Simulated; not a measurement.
# Zn2Tb2, r2SCAN: a self-consistent calculation at fixed positions

Program: an electronic-structure code (development build), plane waves with its own PAW datasets. The cell is strained, with displaced atoms. It was generated, and needn't be a real material.

## Input

Lengths are in Å, energies in eV and positions fractional. Keys for the starting density, mixing and convergence are left out.

```yaml
crystal:
  lattice:
    - [3.517393, 0.03402, -3.529459]
    - [0.013179, 3.496301, -0.020841]
    - [3.522498, -0.007661, 3.534564]
  atoms:
    - { symbol: Zn, position: [0.026584, 0.501172, 0.493956] }
    - { symbol: Zn, position: [0.475044, 0.517667, 0.012195] }
    - { symbol: Tb, position: [0.043798, 0.004382, 0.990089] }
    - { symbol: Tb, position: [0.492654, 0.029011, 0.489743] }
kpoints:
  mp_grid: { grid: [4, 5, 4], shift: [0.0, 0.5, 0.0] }
magnetization:
  spin_polarized: false
scf:
  occupations: { method: cold, width: 0.2105 }
hamiltonian:
  pseudopotentials: { kind: paw }
  xc: r2scan
basis:
  ecutwfc: 500
```

## Result

- Free energy: -26555.1174 eV per cell, -6638.7793 eV per atom (its zero depends on the PAW datasets)
- Energy extrapolated to zero smearing: -26555.1045 eV per cell
- Valence electrons: 62
- k-points at the start of the run: 42
- Spin: not polarised

Electrons near each atom are the smooth valence density's integral over a sphere (radii in Å: Zn 1.40, Tb 1.40). The spheres may overlap, only waves up to 11 Å⁻¹ are summed, and the values aren't ionic charges.

| Atom | Electrons |
|---|---|
| Zn 1 | 11.35 |
| Zn 2 | 11.40 |
| Tb 3 | 16.87 |
| Tb 4 | 16.85 |

Long-wave Fourier components of the smooth valence density, as its integral over the cell times exp(-iG·r), in electrons:

| h k l | d, Å | Re | Im |
|---|---|---|---|
| 0 0 1 | 4.990 | -0.02 | -1.24 |
| 1 0 0 | 4.982 | -0.58 | -8.30 |
| 1 0 -1 | 3.532 | 7.13 | -4.80 |
| 1 0 1 | 3.520 | 7.14 | -0.86 |
| 0 1 0 | 3.496 | 7.22 | -1.61 |
| 1 1 0 | 2.880 | -0.29 | 0.01 |
| 0 1 -1 | 2.867 | 0.29 | 1.65 |
| 0 1 1 | 2.859 | 0.21 | 3.49 |
| 1 -1 0 | 2.844 | -0.24 | -1.73 |
| 1 1 -1 | 2.499 | 33.7 | -6.16 |
| 0 0 2 | 2.495 | 34.5 | 1.91 |
| 2 0 0 | 2.491 | 32.4 | -4.38 |
| 1 1 1 | 2.490 | 34.3 | -4.30 |
| 1 -1 1 | 2.471 | 33.7 | 1.54 |

This state isn't known to be the ground state.
